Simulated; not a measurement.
# AuSc, r2SCAN: a self-consistent calculation at fixed positions

Program: an electronic-structure code (development build), plane waves with its own PAW datasets. The cell is a known structure type with other elements put in, at an estimated volume. It was generated, and needn't be a real material.

## Input

Lengths are in Å, energies in eV and positions fractional. Keys for the starting density, mixing and convergence are left out.

```yaml
crystal:
  lattice:
    - [3.372459, 0.0, 0.0]
    - [0.0, 3.372459, 0.0]
    - [0.0, 0.0, 3.372459]
  atoms:
    - { symbol: Au, position: [0.0, 0.0, 0.0] }
    - { symbol: Sc, position: [0.5, 0.5, 0.5] }
kpoints:
  mp_grid: { grid: [5, 5, 5], shift: [0.5, 0.5, 0.5] }
magnetization:
  spin_polarized: false
scf:
  occupations: { method: fermi_dirac }
  lower_state_search: "off"
hamiltonian:
  pseudopotentials: { kind: paw }
  xc: r2scan
basis:
  ecutwfc: 500
```

## Result

- Free energy: -15305.7771 eV per cell, -7652.8886 eV per atom (its zero depends on the PAW datasets)
- Energy extrapolated to zero smearing: -15305.7390 eV per cell
- Valence electrons: 30
- k-points at the start of the run: 10
- Spin: not polarised

Electrons near each atom are the smooth valence density's integral over a sphere (radii in Å: Au 1.40, Sc 1.40). The spheres may overlap, only waves up to 11 Å⁻¹ are summed, and the values aren't ionic charges.

| Atom | Electrons |
|---|---|
| Au 1 | 17.98 |
| Sc 2 | 9.49 |

Long-wave Fourier components of the smooth valence density, as its integral over the cell times exp(-iG·r), in electrons:

| h k l | d, Å | Re | Im |
|---|---|---|---|
| 0 0 1 | 3.373 | 6.04 | 0.00 |
| 0 1 0 | 3.373 | 6.04 | 0.00 |
| 1 0 0 | 3.373 | 6.04 | 0.00 |
| 0 1 1 | 2.385 | 14.1 | 0.00 |
| 0 1 -1 | 2.385 | 14.1 | 0.00 |
| 1 0 1 | 2.385 | 14.1 | 0.00 |
| 1 0 -1 | 2.385 | 14.1 | 0.00 |
| 1 1 0 | 2.385 | 14.1 | 0.00 |
| 1 -1 0 | 2.385 | 14.1 | 0.00 |
| 1 1 1 | 1.947 | 2.67 | 0.00 |
| 1 1 -1 | 1.947 | 2.67 | 0.00 |
| 1 -1 1 | 1.947 | 2.67 | 0.00 |
| 1 -1 -1 | 1.947 | 2.67 | 0.00 |
| 0 0 2 | 1.686 | 8.08 | 0.00 |

This state isn't known to be the ground state.
